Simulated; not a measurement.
# Sc2P2, LDA: a self-consistent calculation at fixed positions

Program: an electronic-structure code (development build), plane waves with its own PAW datasets. The cell is a known structure type with other elements put in, then strained and with its atoms displaced. It was generated, and needn't be a real material.

## Input

Lengths are in Å, energies in eV and positions fractional. Keys for the starting density, mixing and convergence are left out.

```yaml
crystal:
  lattice:
    - [0.084934, 3.382732, -0.022735]
    - [3.463865, 0.084934, 0.101827]
    - [1.600145, 1.772738, -5.651859]
  atoms:
    - { symbol: Sc, position: [0.002781, 0.008634, 0.999667] }
    - { symbol: Sc, position: [0.766321, 0.235725, 0.498268] }
    - { symbol: P, position: [0.466522, 0.526746, 0.00869] }
    - { symbol: P, position: [0.264229, 0.747908, 0.487643] }
kpoints:
  mp_grid: { grid: [6, 5, 3], shift: [0.0, 0.0, 0.0] }
magnetization:
  spin_polarized: false
scf:
  occupations: { method: gaussian, width: 0.1936 }
  lower_state_search: "off"
hamiltonian:
  pseudopotentials: { kind: paw }
  xc: lda
basis:
  ecutwfc: 420
```

## Result

- Free energy: -5633.3969 eV per cell, -1408.3492 eV per atom (its zero depends on the PAW datasets)
- Energy extrapolated to zero smearing: -5633.3806 eV per cell
- Valence electrons: 32
- k-points at the start of the run: 46
- Spin: not polarised

Electrons near each atom are the smooth valence density's integral over a sphere (radii in Å: Sc 1.40, P 1.39). The spheres may overlap, only waves up to 11 Å⁻¹ are summed, and the values aren't ionic charges.

| Atom | Electrons |
|---|---|
| Sc 1 | 10.06 |
| Sc 2 | 10.03 |
| P 3 | 4.84 |
| P 4 | 4.82 |

Long-wave Fourier components of the smooth valence density, as the integral over the cell of the density times exp(-iG·r), in electrons:

| h k l | d, Å | Re | Im |
|---|---|---|---|
| 0 0 1 | 5.683 | 0.01 | -0.59 |
| 0 1 0 | 3.364 | 5.29 | -4.61 |
| 1 0 1 | 3.253 | 4.04 | -5.05 |
| 0 1 1 | 3.252 | 4.16 | 4.73 |
| 1 0 0 | 3.225 | 5.17 | 3.99 |
| 0 0 2 | 2.842 | 15.8 | 0.24 |
| 0 1 -1 | 2.634 | 3.82 | 4.18 |
| 1 0 2 | 2.542 | 4.80 | 4.04 |
| 1 0 -1 | 2.502 | 3.86 | -4.64 |
| 0 1 2 | 2.480 | 4.72 | -4.21 |
| 1 1 1 | 2.479 | 0.00 | -0.34 |
| 1 -1 0 | 2.358 | 0.02 | 1.51 |
| 1 1 0 | 2.299 | 11.2 | -0.43 |
| 1 1 2 | 2.246 | 10.8 | -0.26 |

This state isn't known to be the ground state.
